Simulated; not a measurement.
# Cu2P4Ho2, PBEsol: a self-consistent calculation at fixed positions

Program: an electronic-structure code (development build), plane waves with its own PAW datasets. The cell is strained, with displaced atoms. It was generated, and needn't be a real material.

## Input

Lengths are in Å, energies in eV and positions fractional. Keys for the starting density, mixing and convergence are left out.

```yaml
crystal:
  lattice:
    - [2.547213, 2.636867, -0.047586]
    - [2.557761, -2.647352, -0.0187]
    - [0.121244, 0.052517, -9.5888]
  atoms:
    - { symbol: Cu, position: [0.264431, 0.211872, 0.530675] }
    - { symbol: Cu, position: [0.759994, 0.787186, 0.532929] }
    - { symbol: P, position: [0.234326, 0.275041, 0.015521] }
    - { symbol: P, position: [0.851548, 0.765082, 0.008252] }
    - { symbol: Ho, position: [0.195262, 0.64582, 0.764614] }
    - { symbol: Ho, position: [0.734333, 0.186934, 0.24341] }
    - { symbol: P, position: [0.267944, 0.730367, 0.303485] }
    - { symbol: P, position: [0.712997, 0.213085, 0.694464] }
kpoints:
  mp_grid: { grid: [5, 5, 2], shift: [0.0, 0.0, 0.5] }
magnetization:
  spin_polarized: false
scf:
  occupations: { method: fermi_dirac }
  lower_state_search: "off"
hamiltonian:
  pseudopotentials: { kind: paw }
  xc: pbesol
basis:
  ecutwfc: 420
```

## Result

- Free energy: -38553.9390 eV per cell, -4819.2424 eV per atom (its zero depends on the PAW datasets)
- Energy extrapolated to zero smearing: -38553.3497 eV per cell
- Valence electrons: 100
- k-points at the start of the run: 25
- Spin: not polarised

Electrons near each atom are the smooth valence density's integral over a sphere (radii in Å: Cu 1.40, P 1.39, Ho 1.40). The spheres may overlap, only waves up to 11 Å⁻¹ are summed, and the values aren't ionic charges.

| Atom | Electrons |
|---|---|
| Cu 1 | 18.74 |
| Cu 2 | 18.77 |
| P 3 | 4.61 |
| P 4 | 4.62 |
| Ho 5 | 19.31 |
| Ho 6 | 19.27 |
| P 7 | 4.57 |
| P 8 | 4.98 |

Long-wave Fourier components of the smooth valence density, as its integral over the cell times exp(-iG·r), in electrons:

| h k l | d, Å | Re | Im |
|---|---|---|---|
| 0 0 1 | 9.586 | -27.5 | 6.55 |
| 0 0 2 | 4.793 | -1.76 | -12.5 |
| 0 1 0 | 3.679 | 4.09 | -1.91 |
| 1 0 0 | 3.663 | 4.09 | 0.34 |
| 1 0 1 | 3.452 | 26.7 | 5.01 |
| 0 1 1 | 3.447 | -29.3 | -12.0 |
| 0 1 -1 | 3.422 | 13.4 | 13.1 |
| 1 0 -1 | 3.393 | -21.2 | -7.07 |
| 0 0 3 | 3.195 | -23.0 | 16.6 |
| 1 0 2 | 2.948 | 3.84 | -0.20 |
| 0 1 2 | 2.934 | 4.02 | -3.18 |
| 0 1 -2 | 2.903 | 13.6 | 6.58 |
| 1 0 -2 | 2.874 | -7.50 | -2.29 |
| 1 -1 0 | 2.642 | 2.74 | 5.22 |

This state isn't known to be the ground state.
